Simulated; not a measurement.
# Hg4BiPbLu2S8, a composed functional: a self-consistent calculation at fixed positions

Program: an electronic-structure code (development build), plane waves with its own PAW datasets. The cell is a crystal's, with a point defect. It was generated, and needn't be a real material.

## Input

Lengths are in Å, energies in eV and positions fractional. Keys for the starting density, mixing and convergence are left out.

```yaml
crystal:
  lattice:
    - [-0.019685, 8.191811, 0.25336]
    - [7.872947, -4.114416, -0.45894]
    - [2.522832, -0.200414, -6.500446]
  atoms:
    - { symbol: Hg, position: [0.626079, 0.498271, 0.77547] }
    - { symbol: Hg, position: [0.110646, 0.473225, 0.73328] }
    - { symbol: Hg, position: [0.37659, 0.486784, 0.251641] }
    - { symbol: Hg, position: [0.882854, 0.502382, 0.265641] }
    - { symbol: Bi, position: [0.617954, 0.002837, 0.752273] }
    - { symbol: Pb, position: [0.399956, 0.020787, 0.256995] }
    - { symbol: Lu, position: [0.108325, 0.006352, 0.736804] }
    - { symbol: Lu, position: [0.890679, 0.996363, 0.236118] }
    - { symbol: S, position: [0.183289, 0.200427, 0.999226] }
    - { symbol: S, position: [0.024605, 0.806001, 0.519326] }
    - { symbol: S, position: [0.800758, 0.796304, 0.017395] }
    - { symbol: S, position: [0.003178, 0.195465, 0.476644] }
    - { symbol: S, position: [0.447458, 0.225799, 0.546297] }
    - { symbol: S, position: [0.224614, 0.772392, 0.98061] }
    - { symbol: S, position: [0.548608, 0.775483, 0.446881] }
    - { symbol: S, position: [0.77029, 0.205841, 0.050386] }
kpoints:
  mp_grid: { grid: [3, 3, 3], shift: [0.0, 0.5, 0.0] }
magnetization:
  spin_polarized: false
scf:
  occupations: { method: fermi_dirac }
  lower_state_search: "off"
hamiltonian:
  pseudopotentials: { kind: paw }
  xc: { exchange: { pbe: 0.57, rpw86: 0.43 }, correlation: lyp }
total_charge: -1
basis:
  ecutwfc: 420
```

## Result

- Free energy: -116457.3688 eV per cell, -7278.5855 eV per atom (its zero depends on the PAW datasets)
- Energy extrapolated to zero smearing: -116457.2335 eV per cell
- Valence electrons: 208
- k-points at the start of the run: 14
- Spin: not polarised

Electrons near each atom are the smooth valence density's integral over a sphere (radii in Å: Hg 1.40, Bi 1.40, Pb 1.40, Lu 1.40, S 1.32). The spheres may overlap, only waves up to 11 Å⁻¹ are summed, and the values aren't ionic charges.

| Atom | Electrons |
|---|---|
| Hg 1 | 18.46 |
| Hg 2 | 18.44 |
| Hg 3 | 18.45 |
| Hg 4 | 18.47 |
| Bi 5 | 12.58 |
| Pb 6 | 11.89 |
| Lu 7 | 23.10 |
| Lu 8 | 23.19 |
| S 9 | 5.41 |
| S 10 | 5.36 |
| S 11 | 5.36 |
| S 12 | 5.43 |
| S 13 | 5.31 |
| S 14 | 5.22 |
| S 15 | 5.24 |
| S 16 | 5.35 |

Long-wave Fourier components of the smooth valence density, as its integral over the cell times exp(-iG·r), in electrons:

| h k l | d, Å | Re | Im |
|---|---|---|---|
| 0 1 0 | 7.209 | 8.90 | -6.47 |
| 1 0 0 | 7.174 | 23.6 | 1.68 |
| 1 -1 0 | 7.058 | 24.6 | 1.26 |
| 0 0 1 | 6.379 | -0.94 | -1.27 |
| 0 1 1 | 6.158 | 3.03 | 1.50 |
| 1 -1 -1 | 5.457 | -13.1 | 1.78 |
| 1 0 1 | 5.155 | 14.4 | 6.55 |
| 1 0 -1 | 4.455 | -14.6 | 4.43 |
| 1 -2 -1 | 4.254 | -18.6 | 6.75 |
| 1 -1 1 | 4.237 | 14.9 | 1.08 |
| 1 1 0 | 4.179 | 11.8 | 0.56 |
| 1 1 1 | 4.152 | 22.6 | 1.05 |
| 1 -2 0 | 4.110 | 13.7 | 0.95 |
| 2 -1 0 | 4.090 | 7.01 | -0.30 |

This state isn't known to be the ground state.
